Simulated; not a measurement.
# Ta2GeMgO6, a composed functional: a self-consistent calculation at fixed positions

Program: an electronic-structure code (development build), plane waves with its own PAW datasets. The cell is a known structure type with other elements put in, at an estimated volume. It was generated, and needn't be a real material.

## Input

Lengths are in Å, energies in eV and positions fractional. Keys for the starting density, mixing and convergence are left out.

```yaml
crystal:
  lattice:
    - [2.522983, 1.456644, 4.067136]
    - [-2.522983, 1.456644, 4.067136]
    - [0.0, -2.913287, 4.067136]
  atoms:
    - { symbol: Ta, position: [0.752, 0.752, 0.752] }
    - { symbol: Ge, position: [0.503, 0.503, 0.503] }
    - { symbol: Mg, position: [0.0, 0.0, 0.0] }
    - { symbol: O, position: [0.69, 0.255, 0.789] }
    - { symbol: O, position: [0.789, 0.69, 0.255] }
    - { symbol: O, position: [0.255, 0.789, 0.69] }
    - { symbol: O, position: [0.208, 0.324, 0.735] }
    - { symbol: O, position: [0.735, 0.208, 0.324] }
    - { symbol: O, position: [0.324, 0.735, 0.208] }
    - { symbol: Ta, position: [0.248, 0.248, 0.248] }
kpoints:
  mp_grid: { grid: [3, 3, 3], shift: [0, 0, 0] }
magnetization:
  spin_polarized: false
scf:
  occupations: { method: fermi_dirac }
hamiltonian:
  pseudopotentials: { kind: paw }
  xc:
    exchange: pbe
    correlation: pbe
    exx: { coeff: 0.187, omega: 0.236 }
basis:
  ecutwfc: 420
```

## Result

The hybrid ran on the mesh above. Its free energy and density were then corrected to a 5×5×5 mesh, by adding the change that a PBE run showed between the two meshes.

- Free energy: -29482.4502 eV per cell, -2948.2450 eV per atom (its zero depends on the PAW datasets)
- Valence electrons: 86
- k-points at the start of the run: 6
- Spin: not polarised

Electrons near each atom are the smooth valence density's integral over a sphere (radii in Å: Ta 1.40, Ge 1.40, Mg 1.40, O 0.95). The spheres may overlap, only waves up to 11 Å⁻¹ are summed, and the values aren't ionic charges.

| Atom | Electrons |
|---|---|
| Ta 1 | 11.03 |
| Ge 2 | 17.77 |
| Mg 3 | 11.37 |
| O 4 | 5.95 |
| O 5 | 5.95 |
| O 6 | 5.95 |
| O 7 | 5.94 |
| O 8 | 5.94 |
| O 9 | 5.94 |
| Ta 10 | 11.00 |

Long-wave Fourier components of the smooth valence density, as its integral over the cell times exp(-iG·r), in electrons:

| h k l | d, Å | Re | Im |
|---|---|---|---|
| 0 1 0 | 4.114 | -4.98 | 0.40 |
| 1 0 0 | 4.114 | -4.98 | 0.40 |
| 0 0 1 | 4.114 | -4.98 | 0.40 |
| 1 1 1 | 4.067 | -6.73 | 0.66 |
| 1 1 0 | 3.553 | 11.5 | 0.21 |
| 1 0 1 | 3.553 | 11.5 | 0.21 |
| 0 1 1 | 3.553 | 11.5 | 0.21 |
| 0 1 -1 | 2.523 | 17.1 | 0.70 |
| 1 0 -1 | 2.523 | 17.1 | -0.70 |
| 1 -1 0 | 2.523 | 17.1 | 0.70 |
| 2 1 1 | 2.501 | 18.6 | -0.15 |
| 1 1 2 | 2.501 | 18.6 | -0.15 |
| 1 2 1 | 2.501 | 18.6 | -0.15 |
| 1 1 -1 | 2.151 | -0.74 | -0.42 |

This state isn't known to be the ground state.
